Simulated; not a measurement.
# Hg2Nd2Cs2Se6, PBE: a self-consistent calculation at fixed positions

Program: an electronic-structure code (development build), plane waves with its own PAW datasets. The cell is a slab in vacuum. It was generated, and needn't be a real material.

## Input

Lengths are in Å, energies in eV and positions fractional. Keys for the starting density, mixing and convergence are left out.

```yaml
crystal:
  lattice:
    - [11.374043, 0.0, 0.0]
    - [0.062293, -8.198728, 0.0]
    - [0.0, 0.0, 11.424903]
  atoms:
    - { symbol: Hg, position: [0.746292, 0.135494, 0.114901] }
    - { symbol: Hg, position: [0.253498, 0.983283, 0.118037] }
    - { symbol: Nd, position: [0.010327, 0.108251, 0.34036] }
    - { symbol: Nd, position: [0.50594, 0.115091, 0.315835] }
    - { symbol: Cs, position: [0.762449, 0.602889, 0.219015] }
    - { symbol: Cs, position: [0.278292, 0.508555, 0.023358] }
    - { symbol: Se, position: [0.950336, 0.299049, 0.083866] }
    - { symbol: Se, position: [0.45249, 0.831652, 0.155784] }
    - { symbol: Se, position: [0.035031, 0.815577, 0.179069] }
    - { symbol: Se, position: [0.545979, 0.274442, 0.08373] }
    - { symbol: Se, position: [0.746552, 0.011943, 0.312859] }
    - { symbol: Se, position: [0.252847, 0.246435, 0.278992] }
kpoints:
  mp_grid: { grid: [2, 3, 1], shift: [0.0, 0.5, 0.0] }
magnetization:
  spin_polarized: false
scf:
  occupations: { method: fermi_dirac }
  lower_state_search: "off"
hamiltonian:
  pseudopotentials: { kind: paw }
  xc: pbe
basis:
  ecutwfc: 420
```

## Result

- Free energy: -86449.3715 eV per cell, -7204.1143 eV per atom (its zero depends on the PAW datasets)
- Energy extrapolated to zero smearing: -86448.6422 eV per cell
- Valence electrons: 182
- k-points at the start of the run: 4
- Spin: not polarised

Electrons near each atom are the smooth valence density's integral over a sphere (radii in Å: Hg 1.40, Nd 1.40, Cs 1.40, Se 1.40). The spheres may overlap, only waves up to 11 Å⁻¹ are summed, and the values aren't ionic charges.

| Atom | Electrons |
|---|---|
| Hg 1 | 18.62 |
| Hg 2 | 18.46 |
| Nd 3 | 11.41 |
| Nd 4 | 11.46 |
| Cs 5 | 6.68 |
| Cs 6 | 6.68 |
| Se 7 | 14.81 |
| Se 8 | 14.90 |
| Se 9 | 14.82 |
| Se 10 | 14.93 |
| Se 11 | 15.09 |
| Se 12 | 14.92 |

Long-wave Fourier components of the smooth valence density, as its integral over the cell times exp(-iG·r), in electrons:

| h k l | d, Å | Re | Im |
|---|---|---|---|
| 0 0 1 | 11.425 | 60.2 | -131 |
| 1 0 0 | 11.374 | -2.07 | 1.03 |
| 0 1 0 | 8.199 | 58.1 | -41.5 |
| 1 0 1 | 8.060 | -2.66 | -4.07 |
| 1 0 -1 | 8.060 | -7.34 | -4.72 |
| 1 1 0 | 6.675 | 9.84 | 6.78 |
| 0 1 1 | 6.661 | -22.5 | -60.3 |
| 0 1 -1 | 6.661 | 24.6 | 41.2 |
| 1 -1 0 | 6.627 | -16.2 | 1.31 |
| 1 1 1 | 5.763 | 24.2 | -7.43 |
| 1 1 -1 | 5.763 | 15.6 | -7.70 |
| 1 -1 1 | 5.732 | -29.9 | -2.55 |
| 1 -1 -1 | 5.732 | -24.5 | -13.6 |
| 0 0 2 | 5.713 | -32.2 | -54.9 |

This state isn't known to be the ground state.
